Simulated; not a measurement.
# LiReO3, revPBE with spin-orbit coupling: a self-consistent calculation at fixed positions

Program: an electronic-structure code (development build), plane waves with its own PAW datasets. The cell is a known structure type with other elements put in, at an estimated volume. It was generated, and needn't be a real material.

## Input

Lengths are in Å, energies in eV and positions fractional. Keys for the starting density, mixing and convergence are left out.

```yaml
crystal:
  lattice:
    - [3.33152897, 0.0, 0.0]
    - [0.0, 3.33152897, 0.0]
    - [0.0, 0.0, 3.33152897]
  atoms:
    - { symbol: Li, position: [0.0, 0.0, 0.0] }
    - { symbol: Re, position: [0.5, 0.5, 0.5], spin: 2, spin_axis: [1.0, 0.0, 0.0] }
    - { symbol: O, position: [0.0, 0.5, 0.5] }
    - { symbol: O, position: [0.5, 0.0, 0.5] }
    - { symbol: O, position: [0.5, 0.5, 0.0] }
kpoints:
  mp_grid: { grid: [5, 5, 5], shift: [0.0, 0.0, 0.0] }
magnetization:
  noncollinear: true
  spin_orbit: true
scf:
  occupations: { method: fermi_dirac }
hamiltonian:
  pseudopotentials: { kind: paw_fr }
  xc: revpbe
basis:
  ecutwfc: 420
```

## Result

- Free energy: -12805.4471 eV per cell, -2561.0894 eV per atom (its zero depends on the PAW datasets)
- Energy extrapolated to zero smearing: -12805.4351 eV per cell
- Valence electrons: 36
- k-points at the start of the run: 18
- Spin: spinor wavefunctions, with every site's spin moment under 0.01 μB

Electrons near each atom are the smooth valence density's integral over a sphere (radii in Å: Li 1.40, Re 1.40, O 0.95). The spheres may overlap, only waves up to 11 Å⁻¹ are summed, and the values aren't ionic charges.

| Atom | Electrons |
|---|---|
| Li 1 | 3.01 |
| Re 2 | 19.20 |
| O 3 | 6.44 |
| O 4 | 6.44 |
| O 5 | 6.44 |

Long-wave Fourier components of the smooth valence density, as the integral over the cell of the density times exp(-iG·r), in electrons:

| h k l | d, Å | Re | Im |
|---|---|---|---|
| 0 0 1 | 3.332 | -11.9 | 0.00 |
| 0 1 0 | 3.332 | -11.9 | 0.00 |
| 1 0 0 | 3.332 | -11.9 | 0.00 |
| 0 1 1 | 2.356 | 3.94 | 0.00 |
| 0 1 -1 | 2.356 | 3.94 | 0.00 |
| 1 0 1 | 2.356 | 3.94 | 0.00 |
| 1 0 -1 | 2.356 | 3.94 | 0.00 |
| 1 1 0 | 2.356 | 3.94 | 0.00 |
| 1 -1 0 | 2.356 | 3.94 | 0.00 |
| 1 1 1 | 1.923 | 6.03 | 0.00 |
| 1 1 -1 | 1.923 | 6.03 | 0.00 |
| 1 -1 1 | 1.923 | 6.03 | 0.00 |
| 1 -1 -1 | 1.923 | 6.03 | 0.00 |
| 0 0 2 | 1.666 | 11.5 | 0.00 |

This state isn't known to be the ground state.
